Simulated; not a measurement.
# Au4Sm2Si4, PBE: a self-consistent calculation at fixed positions

Program: an electronic-structure code (development build), plane waves with its own PAW datasets. The cell is a known structure type with other elements put in, at an estimated volume. It was generated, and needn't be a real material.

## Input

Lengths are in Å, energies in eV and positions fractional. Keys for the starting density, mixing and convergence are left out.

```yaml
crystal:
  lattice:
    - [0.0, 4.41442923, 0.0]
    - [8.82885847, 0.0, 0.0]
    - [2.20721462, 2.20721462, -5.31071998]
  atoms:
    - { symbol: Au, position: [0.75, 0.125, 0.5] }
    - { symbol: Au, position: [0.75, 0.625, 0.5] }
    - { symbol: Au, position: [0.25, 0.375, 0.5] }
    - { symbol: Au, position: [0.25, 0.875, 0.5] }
    - { symbol: Sm, position: [0.0, 0.0, 0.0], spin: 5.0 }
    - { symbol: Sm, position: [0.0, 0.5, 0.0], spin: -5.0 }
    - { symbol: Si, position: [0.3881, 0.19405, 0.2238] }
    - { symbol: Si, position: [0.3881, 0.69405, 0.2238] }
    - { symbol: Si, position: [0.6119, 0.30595, 0.7762] }
    - { symbol: Si, position: [0.6119, 0.80595, 0.7762] }
kpoints:
  mp_grid: { grid: [5, 3, 4], shift: [0.5, 0.5, 0.0] }
magnetization:
  spin_polarized: true
scf:
  occupations: { method: cold, width: 0.1844 }
hamiltonian:
  pseudopotentials: { kind: paw }
  xc: pbe
basis:
  ecutwfc: 420
```

## Result

- Free energy: -71635.1285 eV per cell, -7163.5129 eV per atom (its zero depends on the PAW datasets)
- Energy extrapolated to zero smearing: -71635.1071 eV per cell
- Valence electrons: 124
- k-points at the start of the run: 31
- Spin: collinear
- Total spin moment of the cell: about 0.0 μB

Electrons near each atom are the smooth valence density's integral over a sphere (radii in Å: Au 1.40, Sm 1.40, Si 1.40). The spheres may overlap, only waves up to 11 Å⁻¹ are summed, and the values aren't ionic charges. The spin moments are the program's own, from other spheres that don't overlap.

| Atom | Electrons | Spin moment, μB |
|---|---|---|
| Au 1 | 17.89 | 0.00 |
| Au 2 | 17.89 | 0.00 |
| Au 3 | 17.89 | 0.00 |
| Au 4 | 17.89 | 0.00 |
| Sm 5 | 13.67 | 5.63 |
| Sm 6 | 13.67 | -5.63 |
| Si 7 | 3.35 | 0.00 |
| Si 8 | 3.35 | 0.00 |
| Si 9 | 3.35 | 0.00 |
| Si 10 | 3.35 | 0.00 |

Long-wave Fourier components of the smooth valence density, as its integral over the cell times exp(-iG·r), in electrons:

| h k l | d, Å | Re | Im |
|---|---|---|---|
| 0 0 1 | 5.311 | -37.2 | 0.00 |
| 0 2 1 | 4.076 | 16.0 | 0.00 |
| 0 2 0 | 4.076 | 16.0 | 0.00 |
| 1 0 0 | 4.076 | 16.0 | 0.00 |
| 1 0 1 | 4.076 | 16.0 | 0.00 |
| 1 2 1 | 3.122 | -25.8 | 0.00 |
| 1 -2 0 | 3.122 | -25.8 | 0.00 |
| 0 2 2 | 2.762 | 17.5 | 0.00 |
| 0 2 -1 | 2.762 | 17.5 | 0.00 |
| 1 0 2 | 2.762 | 17.5 | 0.00 |
| 1 0 -1 | 2.762 | 17.5 | 0.00 |
| 1 2 2 | 2.691 | 58.2 | 0.00 |
| 1 -2 -1 | 2.691 | 58.2 | 0.00 |
| 1 -2 1 | 2.691 | 58.2 | 0.00 |

This state isn't known to be the ground state. An open f shell has many self-consistent states, and a run often ends in a higher one.
